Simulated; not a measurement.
# ReO6Ba2Ca, PBE0: a self-consistent calculation at fixed positions

Program: an electronic-structure code (development build), plane waves with its own PAW datasets. The cell matches entry 1529017 of the Crystallography Open Database, at 0.993 times its volume per atom.

## Input

Lengths are in Å, energies in eV and positions fractional. Keys for the starting density, mixing and convergence are left out.

```yaml
crystal:
  lattice:
    - [0.0, 4.176052, 4.176052]
    - [4.176052, 0.0, 4.176052]
    - [4.176052, 4.176052, 0.0]
  atoms:
    - { symbol: Re, position: [0.0, 0.0, 0.0] }
    - { symbol: O, position: [0.767, 0.233, 0.233] }
    - { symbol: O, position: [0.233, 0.767, 0.233] }
    - { symbol: O, position: [0.233, 0.767, 0.767] }
    - { symbol: O, position: [0.767, 0.233, 0.767] }
    - { symbol: O, position: [0.233, 0.233, 0.767] }
    - { symbol: O, position: [0.767, 0.767, 0.233] }
    - { symbol: Ba, position: [0.25, 0.25, 0.25] }
    - { symbol: Ba, position: [0.75, 0.75, 0.75] }
    - { symbol: Ca, position: [0.5, 0.5, 0.5] }
kpoints:
  mp_grid: { grid: [2, 2, 2], shift: [0, 0, 0] }
magnetization:
  spin_polarized: false
scf:
  occupations: { method: fermi_dirac }
hamiltonian:
  pseudopotentials: { kind: paw }
  xc: pbe0
basis:
  ecutwfc: 420
```

## Result

The hybrid ran on the mesh above. Its free energy and density were then corrected to a 4×4×4 mesh, by adding the change that a PBE run showed between the two meshes.

- Free energy: -28004.5276 eV per cell, -2800.4528 eV per atom (its zero depends on the PAW datasets)
- Valence electrons: 81
- k-points at the start of the run: 3
- Spin: not polarised

Electrons near each atom are the smooth valence density's integral over a sphere (radii in Å: Re 1.40, O 0.95, Ba 1.40, Ca 1.40). The spheres may overlap, only waves up to 11 Å⁻¹ are summed, and the values aren't ionic charges.

| Atom | Electrons |
|---|---|
| Re 1 | 14.39 |
| O 2 | 5.74 |
| O 3 | 5.74 |
| O 4 | 5.74 |
| O 5 | 5.74 |
| O 6 | 5.74 |
| O 7 | 5.74 |
| Ba 8 | 7.35 |
| Ba 9 | 7.35 |
| Ca 10 | 8.90 |

Long-wave Fourier components of the smooth valence density, as the integral over the cell of the density times exp(-iG·r), in electrons:

| h k l | d, Å | Re | Im |
|---|---|---|---|
| 0 0 1 | 4.822 | 7.11 | 0.00 |
| 0 1 0 | 4.822 | 7.11 | 0.00 |
| 1 0 0 | 4.822 | 7.11 | 0.00 |
| 1 1 1 | 4.822 | 7.11 | 0.00 |
| 0 1 1 | 4.176 | 17.4 | 0.00 |
| 1 0 1 | 4.176 | 17.4 | 0.00 |
| 1 1 0 | 4.176 | 17.4 | 0.00 |
| 0 1 -1 | 2.953 | 11.4 | 0.00 |
| 1 0 -1 | 2.953 | 11.4 | 0.00 |
| 1 1 2 | 2.953 | 11.4 | 0.00 |
| 1 2 1 | 2.953 | 11.4 | 0.00 |
| 1 -1 0 | 2.953 | 11.4 | 0.00 |
| 2 1 1 | 2.953 | 11.4 | 0.00 |
| 0 1 2 | 2.518 | 0.80 | 0.00 |

This state isn't known to be the ground state.
